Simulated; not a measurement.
# Hf2Si2Se2, a composed functional: a self-consistent calculation at fixed positions

Program: an electronic-structure code (development build), plane waves with its own PAW datasets. The cell is strained, with displaced atoms. It was generated, and needn't be a real material.

## Input

Lengths are in Å, energies in eV and positions fractional. Keys for the starting density, mixing and convergence are left out.

```yaml
crystal:
  lattice:
    - [3.711277, 0.136979, -0.04091]
    - [0.136979, 3.702622, 0.005733]
    - [-0.093767, 0.01314, 8.453246]
  atoms:
    - { symbol: Hf, position: [0.071832, 0.390881, 0.255932] }
    - { symbol: Hf, position: [0.503078, 0.992394, 0.751608] }
    - { symbol: Si, position: [0.931164, 0.010968, 0.015598] }
    - { symbol: Si, position: [0.542551, 0.467345, 0.022418] }
    - { symbol: Se, position: [0.884243, 0.487368, 0.608775] }
    - { symbol: Se, position: [0.452375, 0.016082, 0.416245] }
kpoints:
  mp_grid: { grid: [5, 5, 2], shift: [0.5, 0.0, 0.0] }
magnetization:
  spin_polarized: false
scf:
  occupations: { method: fermi_dirac, width: 0.0398 }
  lower_state_search: "off"
hamiltonian:
  pseudopotentials: { kind: paw }
  xc: { exchange: r2scan, correlation: pbesol }
basis:
  ecutwfc: 500
```

## Result

- Free energy: -43744.2456 eV per cell, -7290.7076 eV per atom (its zero depends on the PAW datasets)
- Energy extrapolated to zero smearing: -43744.2432 eV per cell
- Valence electrons: 92
- k-points at the start of the run: 26
- Spin: not polarised

Electrons near each atom are the smooth valence density's integral over a sphere (radii in Å: Hf 1.40, Si 1.40, Se 1.40). The spheres may overlap, only waves up to 11 Å⁻¹ are summed, and the values aren't ionic charges.

| Atom | Electrons |
|---|---|
| Hf 1 | 24.10 |
| Hf 2 | 23.85 |
| Si 3 | 3.73 |
| Si 4 | 3.69 |
| Se 5 | 15.25 |
| Se 6 | 15.39 |

Long-wave Fourier components of the smooth valence density, as its integral over the cell times exp(-iG·r), in electrons:

| h k l | d, Å | Re | Im |
|---|---|---|---|
| 0 0 1 | 8.452 | -18.6 | 1.14 |
| 0 0 2 | 4.226 | -28.1 | -0.50 |
| 1 0 0 | 3.703 | -4.56 | -2.39 |
| 0 1 0 | 3.695 | 4.40 | -14.2 |
| 1 0 -1 | 3.420 | 17.3 | 22.6 |
| 0 1 1 | 3.391 | -13.1 | 21.6 |
| 0 1 -1 | 3.380 | 12.5 | -18.0 |
| 1 0 1 | 3.364 | -13.1 | -25.7 |
| 0 0 3 | 2.817 | 7.73 | -1.95 |
| 1 0 -2 | 2.816 | -12.0 | 23.0 |
| 0 1 2 | 2.788 | 0.11 | 27.4 |
| 0 1 -2 | 2.776 | -1.45 | -10.0 |
| 1 0 2 | 2.755 | 8.40 | -8.11 |
| 1 1 0 | 2.718 | -47.4 | -13.3 |

This state isn't known to be the ground state.
